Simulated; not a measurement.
# CsZn4P3, PBE: a self-consistent calculation at fixed positions

Program: an electronic-structure code (development build), plane waves with its own PAW datasets. The cell is a known structure type with other elements put in, then strained and with its atoms displaced. It was generated, and needn't be a real material.

## Input

Lengths are in Å, energies in eV and positions fractional. Keys for the starting density, mixing and convergence are left out.

```yaml
crystal:
  lattice:
    - [4.128259, -0.019118, 0.02853]
    - [-0.019118, 3.89983, -0.043204]
    - [0.070767, -0.107165, 9.689692]
  atoms:
    - { symbol: Cs, position: [0.961265, 0.941855, 0.526423] }
    - { symbol: Zn, position: [0.000185, 0.510897, 0.168534] }
    - { symbol: Zn, position: [0.572016, 0.936988, 0.127699] }
    - { symbol: Zn, position: [0.95683, 0.526669, 0.856636] }
    - { symbol: Zn, position: [0.432373, 0.954521, 0.849693] }
    - { symbol: P, position: [0.480561, 0.452165, 0.299368] }
    - { symbol: P, position: [0.533498, 0.5984, 0.730873] }
    - { symbol: P, position: [0.983857, 0.928247, 0.01527] }
kpoints:
  mp_grid: { grid: [4, 5, 2], shift: [0.0, 0.0, 0.5] }
magnetization:
  spin_polarized: false
scf:
  occupations: { method: fermi_dirac }
  lower_state_search: "off"
hamiltonian:
  pseudopotentials: { kind: paw }
  xc: pbe
basis:
  ecutwfc: 420
```

## Result

- Free energy: -21211.7197 eV per cell, -2651.4650 eV per atom (its zero depends on the PAW datasets)
- Energy extrapolated to zero smearing: -21211.6954 eV per cell
- Valence electrons: 72
- k-points at the start of the run: 20
- Spin: not polarised

Electrons near each atom are the smooth valence density's integral over a sphere (radii in Å: Cs 1.40, Zn 1.40, P 1.39). The spheres may overlap, only waves up to 11 Å⁻¹ are summed, and the values aren't ionic charges.

| Atom | Electrons |
|---|---|
| Cs 1 | 6.74 |
| Zn 2 | 11.55 |
| Zn 3 | 11.70 |
| Zn 4 | 11.72 |
| Zn 5 | 11.97 |
| P 6 | 4.48 |
| P 7 | 5.31 |
| P 8 | 5.23 |

Long-wave Fourier components of the smooth valence density, as its integral over the cell times exp(-iG·r), in electrons:

| h k l | d, Å | Re | Im |
|---|---|---|---|
| 0 0 1 | 9.687 | 22.2 | 1.07 |
| 0 0 2 | 4.844 | -8.72 | -0.61 |
| 1 0 0 | 4.128 | 3.12 | 4.60 |
| 0 1 0 | 3.899 | 0.70 | 12.3 |
| 1 0 1 | 3.817 | 2.06 | -0.19 |
| 1 0 -1 | 3.778 | -4.04 | 3.06 |
| 0 1 -1 | 3.645 | 3.04 | 2.47 |
| 0 1 1 | 3.590 | -2.14 | 7.54 |
| 0 0 3 | 3.229 | -30.0 | 1.08 |
| 1 0 2 | 3.164 | 10.4 | 0.10 |
| 1 0 -2 | 3.120 | -0.63 | 2.22 |
| 0 1 -2 | 3.070 | 9.82 | 2.72 |
| 0 1 2 | 3.005 | 11.7 | -3.17 |
| 1 -1 0 | 2.848 | -21.7 | 0.49 |

This state isn't known to be the ground state.
